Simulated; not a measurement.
# Ni2Sb2Dy2, PBE +U: a self-consistent calculation at fixed positions

Program: an electronic-structure code (development build), plane waves with its own PAW datasets. The cell matches entry 1524279 of the Crystallography Open Database, at 0.985 times its volume per atom.

## Input

Lengths are in Å, energies in eV and positions fractional. Keys for the starting density, mixing and convergence are left out.

```yaml
crystal:
  lattice:
    - [0.0, 3.1378048, 3.1378048]
    - [3.1378048, 0.0, 3.1378048]
    - [6.2756096, 6.2756096, 0.0]
  atoms:
    - { symbol: Ni, position: [0.25, 0.25, 0.125], spin: 2.0 }
    - { symbol: Ni, position: [0.25, 0.25, 0.625], spin: -2.0 }
    - { symbol: Sb, position: [0.0, 0.0, 0.0] }
    - { symbol: Sb, position: [0.0, 0.0, 0.5] }
    - { symbol: Dy, position: [0.5, 0.5, 0.25], spin: 5.0 }
    - { symbol: Dy, position: [0.5, 0.5, 0.75], spin: -5.0 }
kpoints:
  mp_grid: { grid: [5, 5, 3], shift: [0.5, 0.5, 0.0] }
magnetization:
  spin_polarized: true
scf:
  occupations: { method: fermi_dirac }
hamiltonian:
  pseudopotentials: { kind: paw }
  xc: pbe
  hubbard:
    projectors: all-electron-ortho-atomic
    sites:
      - { species: Dy, l: f, u: 4.08, j: 0.7 }
      - { species: Ni, l: d, u: 3.45, j: 0.72 }
basis:
  ecutwfc: 420
```

## Result

- Free energy: -45861.4499 eV per cell, -7643.5750 eV per atom (its zero depends on the PAW datasets)
- Energy extrapolated to zero smearing: -45861.4206 eV per cell
- Valence electrons: 106
- k-points at the start of the run: 24
- Spin: collinear
- Total spin moment of the cell: about 0.0 μB

Electrons near each atom are the smooth valence density's integral over a sphere (radii in Å: Ni 1.38, Sb 1.40, Dy 1.40). The spheres may overlap, only waves up to 11 Å⁻¹ are summed, and the values aren't ionic charges. The spin moments are the program's own, from other spheres that don't overlap.

| Atom | Electrons | Spin moment, μB |
|---|---|---|
| Ni 1 | 17.91 | -0.01 |
| Ni 2 | 17.91 | 0.01 |
| Sb 3 | 13.32 | 0.00 |
| Sb 4 | 13.32 | 0.00 |
| Dy 5 | 17.92 | 4.93 |
| Dy 6 | 17.92 | -4.93 |

Long-wave Fourier components of the smooth valence density, as its integral over the cell times exp(-iG·r), in electrons:

| h k l | d, Å | Re | Im |
|---|---|---|---|
| 0 0 2 | 3.623 | -7.81 | -29.7 |
| 0 1 0 | 3.623 | -7.79 | -29.7 |
| 1 0 0 | 3.623 | -7.79 | -29.7 |
| 1 1 2 | 3.623 | -7.79 | 29.7 |
| 0 1 2 | 3.138 | 16.3 | 0.00 |
| 1 0 2 | 3.138 | 16.3 | 0.00 |
| 1 1 0 | 3.138 | 16.3 | -0.01 |
| 0 1 -2 | 2.219 | 55.1 | -0.01 |
| 1 0 -2 | 2.219 | 55.1 | -0.01 |
| 1 1 4 | 2.219 | 55.1 | 0.01 |
| 1 -1 0 | 2.219 | 55.1 | 0.00 |
| 1 2 2 | 2.219 | 55.1 | 0.00 |
| 2 1 2 | 2.219 | 55.1 | 0.00 |
| 1 0 4 | 1.892 | -5.05 | 19.9 |

This state isn't known to be the ground state. An open f shell has many self-consistent states, and a run often ends in a higher one.
